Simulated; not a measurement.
# Tl2SeBr6, r2SCAN: a self-consistent calculation at fixed positions

Program: an electronic-structure code (development build), plane waves with its own PAW datasets. The cell is a known structure type with other elements put in, then strained and with its atoms displaced. It was generated, and needn't be a real material.

## Input

Lengths are in Å, energies in eV and positions fractional. Keys for the starting density, mixing and convergence are left out.

```yaml
crystal:
  lattice:
    - [-0.007648, 5.369655, 5.526799]
    - [5.355493, 0.000985, 5.518166]
    - [5.164839, 5.170369, 0.191638]
  atoms:
    - { symbol: Tl, position: [0.226782, 0.273506, 0.245474] }
    - { symbol: Tl, position: [0.732434, 0.753718, 0.755566] }
    - { symbol: Se, position: [0.013762, 0.991002, 0.996651] }
    - { symbol: Br, position: [0.735804, 0.238095, 0.262024] }
    - { symbol: Br, position: [0.230515, 0.747282, 0.221103] }
    - { symbol: Br, position: [0.26235, 0.792278, 0.735788] }
    - { symbol: Br, position: [0.758708, 0.224909, 0.78211] }
    - { symbol: Br, position: [0.202187, 0.263677, 0.77037] }
    - { symbol: Br, position: [0.753967, 0.746493, 0.252433] }
kpoints:
  mp_grid: { grid: [3, 3, 3], shift: [0.5, 0.5, 0.5] }
magnetization:
  spin_polarized: false
scf:
  occupations: { method: fermi_dirac }
  lower_state_search: "off"
hamiltonian:
  pseudopotentials: { kind: paw }
  xc: r2scan
basis:
  ecutwfc: 500
```

## Result

- Free energy: -45156.8245 eV per cell, -5017.4249 eV per atom (its zero depends on the PAW datasets)
- Energy extrapolated to zero smearing: -45156.8245 eV per cell
- Valence electrons: 84
- k-points at the start of the run: 14
- Spin: not polarised

Electrons near each atom are the smooth valence density's integral over a sphere (radii in Å: Tl 1.40, Se 1.40, Br 1.40). The spheres may overlap, only waves up to 11 Å⁻¹ are summed, and the values aren't ionic charges.

| Atom | Electrons |
|---|---|
| Tl 1 | 11.07 |
| Tl 2 | 11.07 |
| Se 3 | 14.93 |
| Br 4 | 6.02 |
| Br 5 | 6.15 |
| Br 6 | 6.08 |
| Br 7 | 6.10 |
| Br 8 | 6.04 |
| Br 9 | 6.01 |

Long-wave Fourier components of the smooth valence density, as its integral over the cell times exp(-iG·r), in electrons:

| h k l | d, Å | Re | Im |
|---|---|---|---|
| 1 0 0 | 6.224 | 16.4 | -0.65 |
| 0 1 0 | 6.211 | 14.9 | 0.71 |
| 1 1 1 | 6.205 | 19.3 | 0.04 |
| 0 0 1 | 5.917 | 16.5 | 0.13 |
| 1 1 0 | 5.421 | 3.50 | -2.03 |
| 1 0 1 | 5.264 | 4.27 | -2.83 |
| 0 1 1 | 5.259 | 3.64 | 3.52 |
| 2 1 1 | 3.851 | 21.1 | -1.39 |
| 1 2 1 | 3.843 | 21.2 | 2.71 |
| 1 -1 0 | 3.794 | 20.1 | 2.76 |
| 1 0 -1 | 3.710 | 20.8 | -0.36 |
| 0 1 -1 | 3.706 | 20.5 | -2.74 |
| 1 1 2 | 3.651 | 21.2 | 0.33 |
| 2 2 1 | 3.307 | 13.5 | -0.79 |

This state isn't known to be the ground state.
